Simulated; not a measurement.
# BaO2H3, B3LYP: a self-consistent calculation at fixed positions

Program: an electronic-structure code (development build), plane waves with its own PAW datasets. The system is an isolated atom, molecule or cluster in a periodic box.

## Input

Lengths are in Å, energies in eV and positions fractional. Keys for the starting density, mixing and convergence are left out.

```yaml
crystal:
  lattice:
    - [15.793429, 0.0, 0.0]
    - [0.0, 15.793429, 0.0]
    - [0.0, 0.0, 15.793429]
  atoms:
    - { symbol: Ba, position: [0.5, 0.5, 0.5] }
    - { symbol: O, position: [0.649670211, 0.5, 0.561487039] }
    - { symbol: H, position: [0.652509648, 0.5, 0.622891571] }
    - { symbol: O, position: [0.425164895, 0.629618205, 0.561487039] }
    - { symbol: H, position: [0.423745176, 0.63207723, 0.622891571] }
    - { symbol: H, position: [0.427279195, 0.37404387, 0.559749859] }
kpoints:
  mp_grid: { grid: [1, 1, 1], shift: [0, 0, 0] }
magnetization:
  spin_polarized: true
scf:
  occupations: { method: fermi_dirac }
hamiltonian:
  pseudopotentials: { kind: paw }
  xc: b3lyp
basis:
  ecutwfc: 420
```

## Result

- Free energy: -7150.8631 eV per cell, -1191.8105 eV per atom (its zero depends on the PAW datasets)
- Valence electrons: 25
- k-points at the start of the run: 1
- Spin: collinear
- Total spin moment of the cell: about 1.0 μB

Electrons near each atom are the smooth valence density's integral over a sphere (radii in Å: Ba 1.40, O 0.95, H 0.66). The spheres may overlap, only waves up to 11 Å⁻¹ are summed, and the values aren't ionic charges. The spin moments are the program's own, from other spheres that don't overlap.

| Atom | Electrons | Spin moment, μB |
|---|---|---|
| Ba 1 | 7.32 | 0.02 |
| O 2 | 5.75 | 0.04 |
| H 3 | 1.05 | 0.00 |
| O 4 | 5.75 | 0.05 |
| H 5 | 1.05 | 0.00 |
| H 6 | 0.51 | 0.60 |

Long-wave Fourier components of the smooth valence density, as its integral over the cell times exp(-iG·r), in electrons:

| h k l | d, Å | Re | Im |
|---|---|---|---|
| 0 0 1 | 15.793 | -23.0 | 6.49 |
| 0 1 0 | 15.793 | -21.8 | 4.61 |
| 1 0 0 | 15.793 | -20.4 | 2.14 |
| 0 1 1 | 11.168 | 18.2 | -9.43 |
| 0 1 -1 | 11.168 | 22.0 | 1.22 |
| 1 0 1 | 11.168 | 18.0 | -6.69 |
| 1 0 -1 | 11.168 | 19.8 | 2.88 |
| 1 1 0 | 11.168 | 19.7 | -7.33 |
| 1 -1 0 | 11.168 | 15.5 | 0.74 |
| 1 1 1 | 9.118 | -15.2 | 11.2 |
| 1 1 -1 | 9.118 | -21.2 | 1.90 |
| 1 -1 1 | 9.118 | -14.8 | 2.27 |
| 1 -1 -1 | 9.118 | -14.2 | -3.59 |
| 0 0 2 | 7.897 | 17.7 | -11.1 |

This state isn't known to be the ground state.
